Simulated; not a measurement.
# In12Pt8, PBE: a self-consistent calculation at fixed positions

Program: an electronic-structure code (development build), plane waves with its own PAW datasets. The cell is a slab in vacuum. It was generated, and needn't be a real material.

## Input

Lengths are in Å, energies in eV and positions fractional. Keys for the starting density, mixing and convergence are left out.

```yaml
crystal:
  lattice:
    - [4.551306, 0.0, 0.0]
    - [-0.172682, -10.212873, 0.0]
    - [0.0, 0.0, 18.341103]
  atoms:
    - { symbol: In, position: [0.961766, 0.506892, 0.182617] }
    - { symbol: In, position: [0.007135, 0.512739, 0.448149] }
    - { symbol: In, position: [0.499329, 0.501443, 0.071152] }
    - { symbol: In, position: [0.494974, 0.519313, 0.317632] }
    - { symbol: Pt, position: [0.941319, 0.992986, 0.183149] }
    - { symbol: Pt, position: [0.927861, 0.972778, 0.436122] }
    - { symbol: Pt, position: [0.524437, 0.992434, 0.066073] }
    - { symbol: Pt, position: [0.447754, 0.991985, 0.322091] }
    - { symbol: Pt, position: [0.03298, 0.672294, 0.065887] }
    - { symbol: Pt, position: [0.006738, 0.643354, 0.325132] }
    - { symbol: Pt, position: [0.510538, 0.357715, 0.206108] }
    - { symbol: Pt, position: [0.490482, 0.367875, 0.446573] }
    - { symbol: In, position: [0.081469, 0.921327, 0.06697] }
    - { symbol: In, position: [0.976397, 0.893143, 0.322144] }
    - { symbol: In, position: [0.4946, 0.101148, 0.197191] }
    - { symbol: In, position: [0.497777, 0.125586, 0.443437] }
    - { symbol: In, position: [0.039512, 0.259197, 0.060009] }
    - { symbol: In, position: [0.95551, 0.260653, 0.309798] }
    - { symbol: In, position: [0.509266, 0.752735, 0.183008] }
    - { symbol: In, position: [0.493839, 0.740501, 0.444549] }
kpoints:
  mp_grid: { grid: [4, 2, 1], shift: [0.0, 0.5, 0.0] }
magnetization:
  spin_polarized: false
scf:
  occupations: { method: fermi_dirac }
  lower_state_search: "off"
hamiltonian:
  pseudopotentials: { kind: paw }
  xc: pbe
basis:
  ecutwfc: 420
```

## Result

- Free energy: -167351.7732 eV per cell, -8367.5887 eV per atom (its zero depends on the PAW datasets)
- Energy extrapolated to zero smearing: -167351.5965 eV per cell
- Valence electrons: 300
- k-points at the start of the run: 4
- Spin: not polarised

Electrons near each atom are the smooth valence density's integral over a sphere (radii in Å: In 1.40, Pt 1.40). The spheres may overlap, only waves up to 11 Å⁻¹ are summed, and the values aren't ionic charges.

| Atom | Electrons |
|---|---|
| In 1 | 11.54 |
| In 2 | 11.50 |
| In 3 | 11.41 |
| In 4 | 11.64 |
| Pt 5 | 17.27 |
| Pt 6 | 17.11 |
| Pt 7 | 17.30 |
| Pt 8 | 17.19 |
| Pt 9 | 16.90 |
| Pt 10 | 17.10 |
| Pt 11 | 17.04 |
| Pt 12 | 16.96 |
| In 13 | 12.36 |
| In 14 | 12.18 |
| In 15 | 11.90 |
| In 16 | 11.64 |
| In 17 | 11.24 |
| In 18 | 11.27 |
| In 19 | 11.28 |
| In 20 | 11.28 |

Long-wave Fourier components of the smooth valence density, as its integral over the cell times exp(-iG·r), in electrons:

| h k l | d, Å | Re | Im |
|---|---|---|---|
| 0 0 1 | 18.341 | -6.32 | -191 |
| 0 1 0 | 10.213 | 15.3 | 8.54 |
| 0 0 2 | 9.171 | 4.42 | 0.93 |
| 0 1 1 | 8.923 | 11.6 | -3.16 |
| 0 1 -1 | 8.923 | 1.81 | 17.7 |
| 0 1 2 | 6.823 | -0.50 | 0.94 |
| 0 1 -2 | 6.823 | 1.28 | 7.56 |
| 0 0 3 | 6.114 | -5.07 | -73.8 |
| 0 1 3 | 5.246 | 17.2 | 9.72 |
| 0 1 -3 | 5.246 | -9.84 | 26.4 |
| 0 2 0 | 5.106 | 53.4 | 6.84 |
| 0 2 1 | 4.919 | 2.80 | -39.9 |
| 0 2 -1 | 4.919 | -4.43 | 31.2 |
| 0 0 4 | 4.585 | -2.68 | -1.09 |

This state isn't known to be the ground state.
